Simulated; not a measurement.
# LaB6, r2SCAN: a self-consistent calculation at fixed positions

Program: an electronic-structure code (development build), plane waves with its own PAW datasets. The cell is strained, with displaced atoms. It was generated, and needn't be a real material.

## Input

Lengths are in Å, energies in eV and positions fractional. Keys for the starting density, mixing and convergence are left out.

```yaml
crystal:
  lattice:
    - [4.077514, 0.121148, -0.003321]
    - [0.121148, 4.161424, 0.113864]
    - [-0.003321, 0.113864, 3.921926]
  atoms:
    - { symbol: La, position: [0.998672, 0.01437, 0.018098] }
    - { symbol: B, position: [0.474598, 0.50501, 0.175746] }
    - { symbol: B, position: [0.496218, 0.501458, 0.812553] }
    - { symbol: B, position: [0.174942, 0.4935, 0.478249] }
    - { symbol: B, position: [0.826615, 0.533705, 0.471597] }
    - { symbol: B, position: [0.475868, 0.226335, 0.516814] }
    - { symbol: B, position: [0.529205, 0.84877, 0.488222] }
kpoints:
  mp_grid: { grid: [5, 4, 5], shift: [0.0, 0.0, 0.5] }
magnetization:
  spin_polarized: false
scf:
  occupations: { method: fermi_dirac }
  lower_state_search: "off"
hamiltonian:
  pseudopotentials: { kind: paw }
  xc: r2scan
basis:
  ecutwfc: 500
```

## Result

- Free energy: -7205.5861 eV per cell, -1029.3694 eV per atom (its zero depends on the PAW datasets)
- Energy extrapolated to zero smearing: -7205.5719 eV per cell
- Valence electrons: 29
- k-points at the start of the run: 51
- Spin: not polarised

Electrons near each atom are the smooth valence density's integral over a sphere (radii in Å: La 1.40, B 1.15). The spheres may overlap, only waves up to 11 Å⁻¹ are summed, and the values aren't ionic charges.

| Atom | Electrons |
|---|---|
| La 1 | 8.29 |
| B 2 | 3.82 |
| B 3 | 3.75 |
| B 4 | 3.90 |
| B 5 | 3.68 |
| B 6 | 3.84 |
| B 7 | 3.38 |

Long-wave Fourier components of the smooth valence density, as its integral over the cell times exp(-iG·r), in electrons:

| h k l | d, Å | Re | Im |
|---|---|---|---|
| 0 1 0 | 4.151 | -0.51 | -0.51 |
| 1 0 0 | 4.072 | -0.05 | -0.28 |
| 0 0 1 | 3.917 | -0.30 | -1.17 |
| 1 1 0 | 2.996 | 3.72 | 0.50 |
| 0 1 1 | 2.933 | 4.57 | -0.34 |
| 1 0 -1 | 2.829 | 3.79 | 0.64 |
| 1 -1 0 | 2.825 | 4.61 | 0.41 |
| 1 0 1 | 2.817 | 3.62 | -0.82 |
| 0 1 -1 | 2.772 | 3.56 | -0.18 |
| 1 1 1 | 2.425 | 5.65 | -0.63 |
| 1 1 -1 | 2.338 | 5.29 | -0.50 |
| 1 -1 -1 | 2.337 | 3.90 | 0.58 |
| 1 -1 1 | 2.248 | 3.98 | 0.36 |
| 0 2 0 | 2.075 | 3.29 | -0.12 |

This state isn't known to be the ground state.
